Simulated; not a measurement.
# Ga4Cl4Te4, r2SCAN: a self-consistent calculation at fixed positions

Program: an electronic-structure code (development build), plane waves with its own PAW datasets. The cell is a known structure type with other elements put in, at an estimated volume, with no exact symmetry. It was generated, and needn't be a real material.

## Input

Lengths are in Å, energies in eV and positions fractional. Keys for the starting density, mixing and convergence are left out.

```yaml
crystal:
  lattice:
    - [5.86486971, 0.17287782, -0.04703288]
    - [0.42735025, 13.8993953, -0.17135907]
    - [-0.03280682, -0.04835401, 4.02622561]
  atoms:
    - { symbol: Ga, position: [0.019764, 0.315539, 0.022463] }
    - { symbol: Ga, position: [0.987396, 0.685198, 0.988128] }
    - { symbol: Ga, position: [0.520491, 0.186284, 0.502301] }
    - { symbol: Ga, position: [0.485899, 0.815147, 0.495458] }
    - { symbol: Cl, position: [0.266331, 0.428893, 0.989282] }
    - { symbol: Cl, position: [0.726099, 0.571709, 0.005329] }
    - { symbol: Cl, position: [0.765831, 0.072099, 0.506929] }
    - { symbol: Cl, position: [0.236982, 0.931162, 0.498577] }
    - { symbol: Te, position: [0.240234, 0.15637, 0.992048] }
    - { symbol: Te, position: [0.757729, 0.843734, 0.00674] }
    - { symbol: Te, position: [0.745988, 0.345197, 0.494949] }
    - { symbol: Te, position: [0.249491, 0.654328, 0.501578] }
kpoints:
  mp_grid: { grid: [3, 2, 5], shift: [0.0, 0.0, 0.5] }
magnetization:
  spin_polarized: false
scf:
  occupations: { method: gaussian, width: 0.0798 }
  lower_state_search: "off"
hamiltonian:
  pseudopotentials: { kind: paw }
  xc: r2scan
basis:
  ecutwfc: 500
```

## Result

- Free energy: -47484.1824 eV per cell, -3957.0152 eV per atom (its zero depends on the PAW datasets)
- Energy extrapolated to zero smearing: -47484.1824 eV per cell
- Valence electrons: 144
- k-points at the start of the run: 16
- Spin: not polarised

Electrons near each atom are the smooth valence density's integral over a sphere (radii in Å: Ga 1.40, Cl 1.28, Te 1.40). The spheres may overlap, only waves up to 11 Å⁻¹ are summed, and the values aren't ionic charges.

| Atom | Electrons |
|---|---|
| Ga 1 | 12.25 |
| Ga 2 | 12.22 |
| Ga 3 | 12.26 |
| Ga 4 | 12.22 |
| Cl 5 | 6.24 |
| Cl 6 | 6.22 |
| Cl 7 | 6.32 |
| Cl 8 | 6.30 |
| Te 9 | 14.21 |
| Te 10 | 14.23 |
| Te 11 | 14.21 |
| Te 12 | 14.21 |

Long-wave Fourier components of the smooth valence density, as its integral over the cell times exp(-iG·r), in electrons:

| h k l | d, Å | Re | Im |
|---|---|---|---|
| 0 1 0 | 13.878 | -0.39 | -0.17 |
| 0 2 0 | 6.939 | -38.1 | 0.00 |
| 1 0 0 | 5.856 | 0.79 | -0.08 |
| 1 1 0 | 5.515 | -14.6 | 0.44 |
| 1 -1 0 | 5.283 | -14.4 | 0.31 |
| 0 3 0 | 4.626 | 0.10 | 0.21 |
| 1 2 0 | 4.614 | -26.9 | -0.75 |
| 1 -2 0 | 4.349 | 25.2 | 0.23 |
| 0 0 1 | 4.025 | -0.14 | -0.67 |
| 0 1 -1 | 3.890 | -6.55 | -0.16 |
| 0 1 1 | 3.841 | -8.11 | 0.64 |
| 1 3 0 | 3.741 | 37.0 | -1.60 |
| 1 -3 0 | 3.529 | 34.8 | -0.34 |
| 0 2 -1 | 3.518 | -3.29 | -0.74 |

This state isn't known to be the ground state.
